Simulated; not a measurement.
# VC, r2SCAN +U: a self-consistent calculation at fixed positions

Program: an electronic-structure code (development build), plane waves with its own PAW datasets. The cell matches entry 1011321 of the Crystallography Open Database, at 1.030 times its volume per atom.

## Input

Lengths are in Å, energies in eV and positions fractional. Keys for the starting density, mixing and convergence are left out.

```yaml
crystal:
  lattice:
    - [0.0, 2.171501, 2.171501]
    - [2.171501, 0.0, 2.171501]
    - [2.171501, 2.171501, 0.0]
  atoms:
    - { symbol: V, position: [0.0, 0.0, 0.0] }
    - { symbol: C, position: [0.5, 0.5, 0.5] }
kpoints:
  mp_grid: { grid: [7, 7, 7], shift: [0.0, 0.0, 0.0] }
magnetization:
  spin_polarized: false
scf:
  occupations: { method: gaussian, width: 0.1013 }
  lower_state_search: "off"
hamiltonian:
  pseudopotentials: { kind: paw }
  xc: r2scan
  hubbard:
    projectors: all-electron-ortho-atomic
    sites: [{ species: C, l: p, u_eff: 1.95 }]
basis:
  ecutwfc: 500
```

## Result

- Free energy: -3168.0477 eV per cell, -1584.0239 eV per atom (its zero depends on the PAW datasets)
- Energy extrapolated to zero smearing: -3168.0429 eV per cell
- Valence electrons: 17
- k-points at the start of the run: 20
- Spin: not polarised

Electrons near each atom are the smooth valence density's integral over a sphere (radii in Å: V 1.40, C 1.06). The spheres may overlap, only waves up to 11 Å⁻¹ are summed, and the values aren't ionic charges.

| Atom | Electrons |
|---|---|
| V 1 | 12.52 |
| C 2 | 3.86 |

Eigenvalues of the Hubbard occupation matrices (for one spin):

- C 2 2p: 0.57 0.57 0.57

Long-wave Fourier components of the smooth valence density, as its integral over the cell times exp(-iG·r), in electrons:

| h k l | d, Å | Re | Im |
|---|---|---|---|
| 0 0 1 | 2.507 | 5.24 | 0.00 |
| 0 1 0 | 2.507 | 5.24 | 0.00 |
| 1 0 0 | 2.507 | 5.24 | 0.00 |
| 1 1 1 | 2.507 | 5.24 | 0.00 |
| 0 1 1 | 2.171 | 7.63 | 0.00 |
| 1 0 1 | 2.171 | 7.63 | 0.00 |
| 1 1 0 | 2.171 | 7.63 | 0.00 |
| 0 1 -1 | 1.536 | 4.33 | 0.00 |
| 1 0 -1 | 1.536 | 4.33 | 0.00 |
| 1 1 2 | 1.536 | 4.33 | 0.00 |
| 1 -1 0 | 1.536 | 4.33 | 0.00 |
| 1 2 1 | 1.536 | 4.33 | 0.00 |
| 2 1 1 | 1.536 | 4.33 | 0.00 |
| 0 1 2 | 1.310 | 2.64 | 0.00 |

This state isn't known to be the ground state.
